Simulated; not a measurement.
# Hf, r2SCAN: a self-consistent calculation at fixed positions

Program: an electronic-structure code (development build), plane waves with its own PAW datasets. The system is an isolated atom, molecule or cluster in a periodic box.

## Input

Lengths are in Å, energies in eV and positions fractional. Keys for the starting density, mixing and convergence are left out.

```yaml
crystal:
  lattice:
    - [11.169532, 0.0, 0.0]
    - [0.0, 9.423708, 0.0]
    - [0.0, 0.0, 9.257409]
  atoms:
    - { symbol: Hf, position: [0.097365, 0.812162, 0.87727] }
kpoints:
  mp_grid: { grid: [1, 1, 1], shift: [0.0, 0.0, 0.0] }
magnetization:
  spin_polarized: false
scf:
  occupations: { method: fermi_dirac }
  lower_state_search: "off"
hamiltonian:
  pseudopotentials: { kind: paw }
  xc: r2scan
basis:
  ecutwfc: 500
```

## Result

- Free energy: -15725.4533 eV per cell, -15725.4533 eV per atom (its zero depends on the PAW datasets)
- Energy extrapolated to zero smearing: -15725.2031 eV per cell
- Valence electrons: 26
- k-points at the start of the run: 1
- Spin: not polarised

Electrons near each atom are the smooth valence density's integral over a sphere (radii in Å: Hf 1.40). The spheres may overlap, only waves up to 11 Å⁻¹ are summed, and the values aren't ionic charges.

| Atom | Electrons |
|---|---|
| Hf 1 | 23.66 |

Long-wave Fourier components of the smooth valence density, as its integral over the cell times exp(-iG·r), in electrons:

| h k l | d, Å | Re | Im |
|---|---|---|---|
| 1 0 0 | 11.169 | 20.5 | -14.3 |
| 0 1 0 | 9.424 | 9.37 | 22.8 |
| 0 0 1 | 9.257 | 17.6 | 17.1 |
| 1 1 0 | 7.203 | 20.0 | 12.8 |
| 1 -1 0 | 7.203 | -5.21 | -23.2 |
| 1 0 1 | 7.128 | 23.4 | 3.76 |
| 1 0 -1 | 7.128 | 4.43 | -23.3 |
| 0 1 1 | 6.604 | -8.68 | 21.7 |
| 0 1 -1 | 6.604 | 21.4 | 9.30 |
| 1 1 1 | 5.685 | 5.18 | 22.0 |
| 1 1 -1 | 5.685 | 22.2 | -4.55 |
| 1 -1 1 | 5.685 | 11.8 | -19.3 |
| 1 -1 -1 | 5.685 | -18.9 | -12.4 |
| 2 0 0 | 5.585 | 7.66 | -21.2 |

This state isn't known to be the ground state.
